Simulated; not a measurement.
# CoS4Cu2Sn, r2SCAN with spin-orbit coupling: a self-consistent calculation at fixed positions

Program: an electronic-structure code (development build), plane waves with its own PAW datasets. The cell is a known structure type with other elements put in, at an estimated volume. It was generated, and needn't be a real material.

## Input

Lengths are in Å, energies in eV and positions fractional. Keys for the starting density, mixing and convergence are left out.

```yaml
crystal:
  lattice:
    - [0.0, 5.406861, 0.0]
    - [5.406861, 0.0, 0.0]
    - [2.703431, 2.703431, -5.345347]
  atoms:
    - { symbol: Co, position: [0.0, 0.0, 0.0] }
    - { symbol: S, position: [0.387, 0.387, 0.736] }
    - { symbol: S, position: [0.613, 0.123, 0.264] }
    - { symbol: S, position: [0.877, 0.877, 0.736] }
    - { symbol: S, position: [0.123, 0.613, 0.264] }
    - { symbol: Cu, position: [0.75, 0.25, 0.5] }
    - { symbol: Cu, position: [0.25, 0.75, 0.5] }
    - { symbol: Sn, position: [0.5, 0.5, 0.0] }
kpoints:
  mp_grid: { grid: [4, 4, 4], shift: [0.0, 0.0, 0.5] }
magnetization:
  noncollinear: true
  spin_orbit: true
scf:
  occupations: { method: fermi_dirac }
hamiltonian:
  pseudopotentials: { kind: paw_fr }
  xc: r2scan
basis:
  ecutwfc: 500
```

## Result

- Free energy: -28041.3801 eV per cell, -3505.1725 eV per atom (its zero depends on the PAW datasets)
- Energy extrapolated to zero smearing: -28041.2354 eV per cell
- Valence electrons: 93
- k-points at the start of the run: 11
- Spin: spinor wavefunctions, with every site's spin moment under 0.01 μB

Electrons near each atom are the smooth valence density's integral over a sphere (radii in Å: Co 1.39, S 1.32, Cu 1.40, Sn 1.40). The spheres may overlap, only waves up to 11 Å⁻¹ are summed, and the values aren't ionic charges.

| Atom | Electrons |
|---|---|
| Co 1 | 16.37 |
| S 2 | 5.50 |
| S 3 | 5.50 |
| S 4 | 5.50 |
| S 5 | 5.50 |
| Cu 6 | 18.79 |
| Cu 7 | 18.79 |
| Sn 8 | 12.56 |

Long-wave Fourier components of the smooth valence density, as its integral over the cell times exp(-iG·r), in electrons:

| h k l | d, Å | Re | Im |
|---|---|---|---|
| 0 0 1 | 5.345 | -9.61 | 0.00 |
| 0 1 1 | 4.825 | 3.69 | 0.00 |
| 1 0 1 | 4.825 | 3.69 | 0.00 |
| 0 1 0 | 4.825 | 3.69 | 0.00 |
| 1 0 0 | 4.825 | 3.69 | 0.00 |
| 1 1 1 | 3.823 | -8.42 | 0.00 |
| 1 -1 0 | 3.823 | -8.42 | 0.00 |
| 1 1 0 | 3.110 | 50.7 | 11.1 |
| 1 1 2 | 3.110 | 50.7 | -11.1 |
| 1 -1 1 | 3.110 | 50.7 | 11.1 |
| 1 -1 -1 | 3.110 | 50.7 | -11.1 |
| 0 1 2 | 2.975 | 4.80 | 0.00 |
| 0 1 -1 | 2.975 | 4.80 | 0.00 |
| 1 0 2 | 2.975 | 4.80 | 0.00 |

A later search on this cell and these settings reached a lower state, so the state above isn't the ground state.
